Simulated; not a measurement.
# In4As4Ca2, HSE06: a self-consistent calculation at fixed positions

Program: an electronic-structure code (development build), plane waves with its own PAW datasets. The cell is strained, with displaced atoms. It was generated, and needn't be a real material.

## Input

Lengths are in Å, energies in eV and positions fractional. Keys for the starting density, mixing and convergence are left out.

```yaml
crystal:
  lattice:
    - [4.140258, -0.000802, 0.032161]
    - [-2.070824, 3.595617, -0.03115]
    - [0.137428, -0.07436, 17.887376]
  atoms:
    - { symbol: In, position: [0.298726, 0.653018, 0.177302] }
    - { symbol: In, position: [0.678536, 0.300934, 0.673419] }
    - { symbol: In, position: [0.295552, 0.703064, 0.3328] }
    - { symbol: In, position: [0.778123, 0.376322, 0.818502] }
    - { symbol: As, position: [0.345817, 0.666226, 0.617018] }
    - { symbol: As, position: [0.626129, 0.391045, 0.098773] }
    - { symbol: As, position: [0.354428, 0.6675, 0.896284] }
    - { symbol: As, position: [0.675094, 0.349201, 0.405344] }
    - { symbol: Ca, position: [0.948129, 0.978342, 0.001689] }
    - { symbol: Ca, position: [0.002851, 0.998431, 0.496702] }
kpoints:
  mp_grid: { grid: [3, 3, 1], shift: [0, 0, 0] }
magnetization:
  spin_polarized: false
scf:
  occupations: { method: fermi_dirac }
hamiltonian:
  pseudopotentials: { kind: paw }
  xc: hse06
basis:
  ecutwfc: 420
```

## Result

The hybrid ran on the mesh above. Its free energy and density were then corrected to a 5×5×1 mesh, by adding the change that a PBE run showed between the two meshes.

- Free energy: -45476.9983 eV per cell, -4547.6998 eV per atom (its zero depends on the PAW datasets)
- Valence electrons: 132
- k-points at the start of the run: 5
- Spin: not polarised

Electrons near each atom are the smooth valence density's integral over a sphere (radii in Å: In 1.40, As 1.40, Ca 1.40). The spheres may overlap, only waves up to 11 Å⁻¹ are summed, and the values aren't ionic charges.

| Atom | Electrons |
|---|---|
| In 1 | 11.42 |
| In 2 | 11.62 |
| In 3 | 11.47 |
| In 4 | 11.49 |
| As 5 | 14.24 |
| As 6 | 14.18 |
| As 7 | 14.17 |
| As 8 | 14.24 |
| Ca 9 | 8.43 |
| Ca 10 | 8.40 |

Long-wave Fourier components of the smooth valence density, as its integral over the cell times exp(-iG·r), in electrons:

| h k l | d, Å | Re | Im |
|---|---|---|---|
| 0 0 1 | 17.885 | -0.68 | 2.12 |
| 0 0 2 | 8.943 | 5.16 | -0.38 |
| 0 0 3 | 5.962 | 2.43 | -5.58 |
| 0 0 4 | 4.471 | -39.1 | 5.57 |
| 0 1 0 | 3.595 | -30.5 | 5.32 |
| 1 -1 0 | 3.588 | -26.6 | 0.92 |
| 1 0 0 | 3.587 | -21.3 | 1.56 |
| 0 0 5 | 3.577 | 1.78 | -8.37 |
| 0 1 -1 | 3.530 | -8.69 | 3.43 |
| 1 -1 1 | 3.530 | 1.29 | -2.14 |
| 1 0 1 | 3.523 | -8.02 | 1.81 |
| 0 1 1 | 3.519 | 0.50 | 3.38 |
| 1 0 -1 | 3.511 | 6.38 | -0.75 |
| 1 -1 -1 | 3.506 | 11.4 | 7.20 |

This state isn't known to be the ground state.
